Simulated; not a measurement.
# SnMn3N, PBE +U: a self-consistent calculation at fixed positions

Program: an electronic-structure code (development build), plane waves with its own PAW datasets. The cell is a slab in vacuum. It was generated, and needn't be a real material.

## Input

Lengths are in Å, energies in eV and positions fractional. Keys for the starting density, mixing and convergence are left out.

```yaml
crystal:
  lattice:
    - [4.026575, 0.0, 0.0]
    - [-2.1e-05, -3.932079, 0.0]
    - [0.0, 0.0, 18.95343066]
  atoms:
    - { symbol: Sn, position: [0.974467, 0.033311, 0.55153238], spin: 0.0 }
    - { symbol: Mn, position: [0.001612, 0.471836, 0.44846762], spin: 4.5 }
    - { symbol: Mn, position: [0.486557, 0.517569, 0.54424353], spin: 4.5 }
    - { symbol: Mn, position: [0.53229, 0.007842, 0.45409017], spin: 4.5 }
    - { symbol: "N", position: [0.461221, 0.468777, 0.45368045], spin: 0.0 }
kpoints:
  mp_grid: { grid: [5, 5, 1], shift: [0.5, 0.5, 0.0] }
magnetization:
  spin_polarized: true
scf:
  occupations: { method: fermi_dirac }
hamiltonian:
  pseudopotentials: { kind: paw }
  xc: pbe
  hubbard:
    projectors: all-electron-ortho-atomic
    sites: [{ species: Mn, l: d, u_eff: 1.07 }]
efield:
  axis: 3
  dipole_correction: true
  amplitude: 0.178
basis:
  ecutwfc: 420
```

## Result

- Free energy: -18100.4901 eV per cell, -3620.0980 eV per atom (its zero depends on the PAW datasets)
- Energy extrapolated to zero smearing: -18100.4313 eV per cell
- Valence electrons: 64
- k-points at the start of the run: 13
- Spin: collinear
- Total spin moment of the cell: about 3.5 μB

Electrons near each atom are the smooth valence density's integral over a sphere (radii in Å: Sn 1.40, Mn 1.40, N 1.02). The spheres may overlap, only waves up to 11 Å⁻¹ are summed, and the values aren't ionic charges. The spin moments are the program's own, from other spheres that don't overlap.

| Atom | Electrons | Spin moment, μB |
|---|---|---|
| Sn 1 | 12.47 | -0.05 |
| Mn 2 | 14.71 | 2.90 |
| Mn 3 | 14.98 | 2.58 |
| Mn 4 | 14.87 | -2.77 |
| N 5 | 5.24 | -0.02 |

Long-wave Fourier components of the smooth valence density, as its integral over the cell times exp(-iG·r), in electrons:

| h k l | d, Å | Re | Im |
|---|---|---|---|
| 0 0 1 | 18.953 | -60.3 | -1.92 |
| 0 0 2 | 9.477 | 50.1 | 3.66 |
| 0 0 3 | 6.318 | -35.5 | -5.03 |
| 0 0 4 | 4.738 | 19.0 | 5.84 |
| 1 0 0 | 4.027 | -5.60 | 1.91 |
| 1 0 1 | 3.939 | 5.75 | -1.23 |
| 1 0 -1 | 3.939 | 5.52 | -2.37 |
| 0 1 0 | 3.932 | -5.70 | -4.26 |
| 0 1 1 | 3.850 | 4.72 | 5.32 |
| 0 1 -1 | 3.850 | 6.24 | 2.65 |
| 0 0 5 | 3.791 | -3.25 | -5.96 |
| 1 0 2 | 3.706 | -5.92 | 0.53 |
| 1 0 -2 | 3.706 | -5.41 | 2.44 |
| 0 1 2 | 3.632 | -3.40 | -5.49 |

This state isn't known to be the ground state.
